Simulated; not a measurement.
# Pd4Se, PBE: a self-consistent calculation at fixed positions

Program: an electronic-structure code (development build), plane waves with its own PAW datasets. The cell is a known structure type with other elements put in, then strained and with its atoms displaced. It was generated, and needn't be a real material.

## Input

Lengths are in Å, energies in eV and positions fractional. Keys for the starting density, mixing and convergence are left out.

```yaml
crystal:
  lattice:
    - [0.011686, 0.046594, 3.94618]
    - [3.211123, -3.177695, 1.944941]
    - [3.16945, 3.147709, -1.926094]
  atoms:
    - { symbol: Pd, position: [0.435845, 0.762315, 0.602409] }
    - { symbol: Pd, position: [0.180967, 0.418321, 0.800995] }
    - { symbol: Pd, position: [0.586216, 0.171574, 0.369006] }
    - { symbol: Pd, position: [0.834686, 0.601712, 0.213393] }
    - { symbol: Se, position: [0.067177, 0.957675, 0.077111] }
kpoints:
  mp_grid: { grid: [5, 4, 4], shift: [0.0, 0.0, 0.5] }
magnetization:
  spin_polarized: false
scf:
  occupations: { method: fermi_dirac }
  lower_state_search: "off"
hamiltonian:
  pseudopotentials: { kind: paw }
  xc: pbe
basis:
  ecutwfc: 420
```

## Result

- Free energy: -33360.4283 eV per cell, -6672.0857 eV per atom (its zero depends on the PAW datasets)
- Energy extrapolated to zero smearing: -33360.3554 eV per cell
- Valence electrons: 88
- k-points at the start of the run: 40
- Spin: not polarised

Electrons near each atom are the smooth valence density's integral over a sphere (radii in Å: Pd 1.40, Se 1.40). The spheres may overlap, only waves up to 11 Å⁻¹ are summed, and the values aren't ionic charges.

| Atom | Electrons |
|---|---|
| Pd 1 | 17.35 |
| Pd 2 | 17.26 |
| Pd 3 | 17.34 |
| Pd 4 | 17.40 |
| Se 5 | 15.05 |

Long-wave Fourier components of the smooth valence density, as the integral over the cell of the density times exp(-iG·r), in electrons:

| h k l | d, Å | Re | Im |
|---|---|---|---|
| 0 1 0 | 4.530 | -3.85 | 6.71 |
| 0 0 1 | 4.487 | -2.14 | -8.39 |
| 1 0 0 | 3.390 | -0.22 | -3.76 |
| 1 1 0 | 3.365 | -5.86 | 1.36 |
| 1 0 -1 | 3.346 | 2.08 | -0.66 |
| 1 1 -1 | 3.319 | -3.23 | 2.33 |
| 0 1 1 | 3.190 | -1.72 | -9.36 |
| 0 1 -1 | 3.185 | 0.34 | 9.17 |
| 1 -1 0 | 2.337 | -3.45 | -2.24 |
| 1 0 1 | 2.331 | 40.8 | -8.28 |
| 1 1 1 | 2.324 | 3.66 | -1.13 |
| 1 -1 -1 | 2.323 | 43.3 | -7.21 |
| 1 2 0 | 2.312 | 43.3 | 3.92 |
| 1 2 -1 | 2.296 | -0.68 | 0.51 |

This state isn't known to be the ground state.
